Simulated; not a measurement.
# Co2MoB4, PBE +U with spin-orbit coupling: a self-consistent calculation at fixed positions

Program: an electronic-structure code (development build), plane waves with its own PAW datasets. The cell is strained, with displaced atoms. It was generated, and needn't be a real material.

## Input

Lengths are in Å, energies in eV and positions fractional. Keys for the starting density, mixing and convergence are left out.

```yaml
crystal:
  lattice:
    - [-0.073698, 0.011405, 2.981916]
    - [2.991849, -0.036619, -0.075188]
    - [1.458024, 6.173755, -1.504802]
  atoms:
    - { symbol: Co, position: [0.170179, 0.814838, 0.356865], spin: 3, spin_axis: [0.55836, 0.27442, 0.78289] }
    - { symbol: Co, position: [0.822903, 0.18536, 0.639109], spin: 3, spin_axis: [0.55836, 0.27442, 0.78289] }
    - { symbol: Mo, position: [0.499955, 0.005545, 0.996306], spin: 2, spin_axis: [0.55836, 0.27442, 0.78289] }
    - { symbol: B, position: [0.373949, 0.624734, 0.749747] }
    - { symbol: B, position: [0.625624, 0.379839, 0.251022] }
    - { symbol: B, position: [0.949689, 0.552103, 0.884245] }
    - { symbol: B, position: [0.063498, 0.441384, 0.110714] }
kpoints:
  mp_grid: { grid: [6, 6, 3], shift: [0.5, 0.0, 0.0] }
magnetization:
  noncollinear: true
  spin_orbit: true
scf:
  occupations: { method: methfessel_paxton, width: 0.1875 }
hamiltonian:
  pseudopotentials: { kind: paw_fr }
  xc: pbe
  hubbard:
    projectors: all-electron-ortho-atomic
    sites: [{ species: Co, l: d, u: 5.42, j: 0.66 }]
basis:
  ecutwfc: 420
```

## Result

- Free energy: -15826.4763 eV per cell, -2260.9252 eV per atom (its zero depends on the PAW datasets)
- Energy extrapolated to zero smearing: -15826.4770 eV per cell
- Valence electrons: 60
- k-points at the start of the run: 108
- Spin: spinor wavefunctions
- Total spin moment of the cell: about (0.9, -2.8, 0.5) μB

Electrons near each atom are the smooth valence density's integral over a sphere (radii in Å: Co 1.39, Mo 1.40, B 1.15). The spheres may overlap, only waves up to 11 Å⁻¹ are summed, and the values aren't ionic charges. The spin moments are the program's own, under a smooth weight round each atom that overlaps its neighbours', so an atom can show some of a neighbour's spin and they needn't add up to the total.

| Atom | Electrons | Spin moment (x, y, z), μB |
|---|---|---|
| Co 1 | 17.17 | 0.52, -1.44, 0.29 |
| Co 2 | 17.18 | 0.42, -1.37, 0.20 |
| Mo 3 | 13.98 | -0.02, 0.05, -0.01 |
| B 4 | 3.58 | 0.00, -0.01, 0.00 |
| B 5 | 3.51 | 0.03, -0.08, 0.01 |
| B 6 | 4.33 | 0.02, -0.05, 0.01 |
| B 7 | 4.29 | 0.03, -0.08, 0.02 |

Eigenvalues of the Hubbard occupation matrices (spin and orbital together):

- Co 1 3d: 0.15 0.27 0.79 0.86 0.89 0.92 0.93 0.94 0.98 0.98
- Co 2 3d: 0.12 0.27 0.84 0.86 0.91 0.91 0.95 0.95 0.96 0.98

Long-wave Fourier components of the smooth valence density, as its integral over the cell times exp(-iG·r), in electrons:

| h k l | d, Å | Re | Im |
|---|---|---|---|
| 0 0 1 | 6.196 | -4.04 | 0.11 |
| 0 0 2 | 3.098 | 0.34 | 0.24 |
| 0 1 0 | 2.921 | 12.8 | -0.29 |
| 1 0 0 | 2.901 | 4.67 | 0.14 |
| 1 0 -1 | 2.892 | 3.05 | 0.07 |
| 0 1 1 | 2.889 | 14.5 | -0.04 |
| 0 1 -1 | 2.449 | -15.2 | -0.08 |
| 1 0 1 | 2.424 | -25.3 | -0.93 |
| 1 0 -2 | 2.409 | -24.9 | 0.28 |
| 0 1 2 | 2.394 | -15.4 | -0.56 |
| 1 -1 -1 | 2.164 | 15.2 | 0.31 |
| 0 0 3 | 2.065 | 21.3 | 0.96 |
| 1 1 0 | 2.059 | 14.8 | 0.60 |
| 1 -1 0 | 2.058 | -18.1 | -0.36 |

This state isn't known to be the ground state.
